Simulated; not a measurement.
# N2Ge2Dy2, PBE: a self-consistent calculation at fixed positions

Program: an electronic-structure code (development build), plane waves with its own PAW datasets. The cell is a known structure type with other elements put in, at an estimated volume. It was generated, and needn't be a real material.

## Input

Lengths are in Å, energies in eV and positions fractional. Keys for the starting density, mixing and convergence are left out.

```yaml
crystal:
  lattice:
    - [4.063091, 0.0, 0.0]
    - [0.0, 4.063091, 0.0]
    - [0.0, 0.0, 6.71404]
  atoms:
    - { symbol: "N", position: [0.0, 0.0, 0.0] }
    - { symbol: "N", position: [0.5, 0.5, 0.0] }
    - { symbol: Ge, position: [0.0, 0.5, 0.83] }
    - { symbol: Ge, position: [0.5, 0.0, 0.17] }
    - { symbol: Dy, position: [0.0, 0.5, 0.33] }
    - { symbol: Dy, position: [0.5, 0.0, 0.67] }
kpoints:
  mp_grid: { grid: [5, 5, 3], shift: [0.0, 0.0, 0.5] }
magnetization:
  spin_polarized: false
scf:
  occupations: { method: fermi_dirac }
  lower_state_search: "off"
hamiltonian:
  pseudopotentials: { kind: paw }
  xc: pbe
basis:
  ecutwfc: 420
```

## Result

- Free energy: -30560.8709 eV per cell, -5093.4785 eV per atom (its zero depends on the PAW datasets)
- Energy extrapolated to zero smearing: -30560.0923 eV per cell
- Valence electrons: 78
- k-points at the start of the run: 12
- Spin: not polarised

Electrons near each atom are the smooth valence density's integral over a sphere (radii in Å: N 1.02, Ge 1.40, Dy 1.40). The spheres may overlap, only waves up to 11 Å⁻¹ are summed, and the values aren't ionic charges.

| Atom | Electrons |
|---|---|
| N 1 | 4.59 |
| N 2 | 4.59 |
| Ge 3 | 12.83 |
| Ge 4 | 12.83 |
| Dy 5 | 17.87 |
| Dy 6 | 17.87 |

Long-wave Fourier components of the smooth valence density, as its integral over the cell times exp(-iG·r), in electrons:

| h k l | d, Å | Re | Im |
|---|---|---|---|
| 0 0 1 | 6.714 | 4.37 | 0.00 |
| 0 1 1 | 3.476 | 0.00 | 6.14 |
| 0 1 -1 | 3.476 | 0.00 | -6.14 |
| 1 0 1 | 3.476 | 0.00 | -6.14 |
| 1 0 -1 | 3.476 | 0.00 | 6.14 |
| 0 0 2 | 3.357 | -18.2 | 0.00 |
| 1 1 0 | 2.873 | -36.8 | 0.00 |
| 1 -1 0 | 2.873 | -36.8 | 0.00 |
| 1 1 1 | 2.641 | 8.58 | 0.00 |
| 1 1 -1 | 2.641 | 8.58 | 0.00 |
| 1 -1 1 | 2.641 | 8.58 | 0.00 |
| 1 -1 -1 | 2.641 | 8.58 | 0.00 |
| 0 1 2 | 2.588 | 0.00 | -33.9 |
| 0 1 -2 | 2.588 | 0.00 | 33.9 |

This state isn't known to be the ground state.
